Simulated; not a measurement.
# S4K2NbFe, PBE: a self-consistent calculation at fixed positions

Program: an electronic-structure code (development build), plane waves with its own PAW datasets. The cell is a crystal's, with a point defect. It was generated, and needn't be a real material.

## Input

Lengths are in Å, energies in eV and positions fractional. Keys for the starting density, mixing and convergence are left out.

```yaml
crystal:
  lattice:
    - [1.680796, 2.839435, 0.072088]
    - [-1.642135, 2.817114, 0.033535]
    - [0.186946, 0.295703, 15.964314]
  atoms:
    - { symbol: S, position: [0.426238, 0.337163, 0.143481] }
    - { symbol: S, position: [0.668126, 0.701469, 0.639194] }
    - { symbol: S, position: [0.344563, 0.339747, 0.345577] }
    - { symbol: S, position: [0.633189, 0.675493, 0.862205] }
    - { symbol: K, position: [0.03821, 0.960955, 0.99764] }
    - { symbol: K, position: [0.969943, 0.954745, 0.486829] }
    - { symbol: Nb, position: [0.948046, 0.052139, 0.251472], spin: 1, spin_axis: [1.0, 0.0, 0.0] }
    - { symbol: Fe, position: [0.970002, 0.031076, 0.753108], spin: 4, spin_axis: [-0.5, 0.86602, 0.0] }
kpoints:
  mp_grid: { grid: [6, 6, 2], shift: [0.0, 0.5, 0.0] }
magnetization:
  noncollinear: true
  spin_orbit: false
scf:
  occupations: { method: fermi_dirac }
hamiltonian:
  pseudopotentials: { kind: paw }
  xc: pbe
basis:
  ecutwfc: 420
```

## Result

- Free energy: -15720.8629 eV per cell, -1965.1079 eV per atom (its zero depends on the PAW datasets)
- Energy extrapolated to zero smearing: -15720.8108 eV per cell
- Valence electrons: 71
- k-points at the start of the run: 36
- Spin: spinor wavefunctions
- Total spin moment of the cell: about (-1.8, 3.0, 0.0) μB

Electrons near each atom are the smooth valence density's integral over a sphere (radii in Å: S 1.32, K 1.40, Nb 1.40, Fe 1.40). The spheres may overlap, only waves up to 11 Å⁻¹ are summed, and the values aren't ionic charges. The spin moments are the program's own, under a smooth weight round each atom that overlaps its neighbours', so an atom can show some of a neighbour's spin and they needn't add up to the total.

| Atom | Electrons | Spin moment (x, y, z), μB |
|---|---|---|
| S 1 | 5.50 | 0.00, 0.00, 0.00 |
| S 2 | 5.20 | -0.01, 0.03, 0.00 |
| S 3 | 5.69 | 0.00, 0.00, 0.00 |
| S 4 | 5.30 | -0.04, 0.07, 0.00 |
| K 5 | 8.01 | -0.01, 0.01, 0.00 |
| K 6 | 7.97 | -0.01, 0.01, 0.00 |
| Nb 7 | 11.59 | 0.00, 0.00, 0.00 |
| Fe 8 | 15.06 | -1.55, 2.69, 0.00 |

Long-wave Fourier components of the smooth valence density, as its integral over the cell times exp(-iG·r), in electrons:

| h k l | d, Å | Re | Im |
|---|---|---|---|
| 0 0 1 | 15.953 | 0.59 | 2.07 |
| 0 0 2 | 7.976 | -15.8 | 2.15 |
| 0 0 3 | 5.318 | 0.06 | -3.42 |
| 0 0 4 | 3.988 | 19.9 | 0.29 |
| 0 0 5 | 3.191 | 0.12 | 3.03 |
| 1 0 0 | 2.880 | 20.0 | 4.71 |
| 1 0 1 | 2.854 | -6.15 | 3.45 |
| 0 1 0 | 2.848 | 21.8 | -1.34 |
| 1 1 0 | 2.827 | 23.1 | 2.76 |
| 1 0 -1 | 2.816 | 4.48 | -6.86 |
| 0 1 -1 | 2.804 | 6.23 | -5.43 |
| 0 1 1 | 2.803 | -6.37 | 4.71 |
| 1 1 1 | 2.801 | 8.62 | 0.85 |
| 1 1 -1 | 2.766 | -4.82 | -5.37 |

This state isn't known to be the ground state.
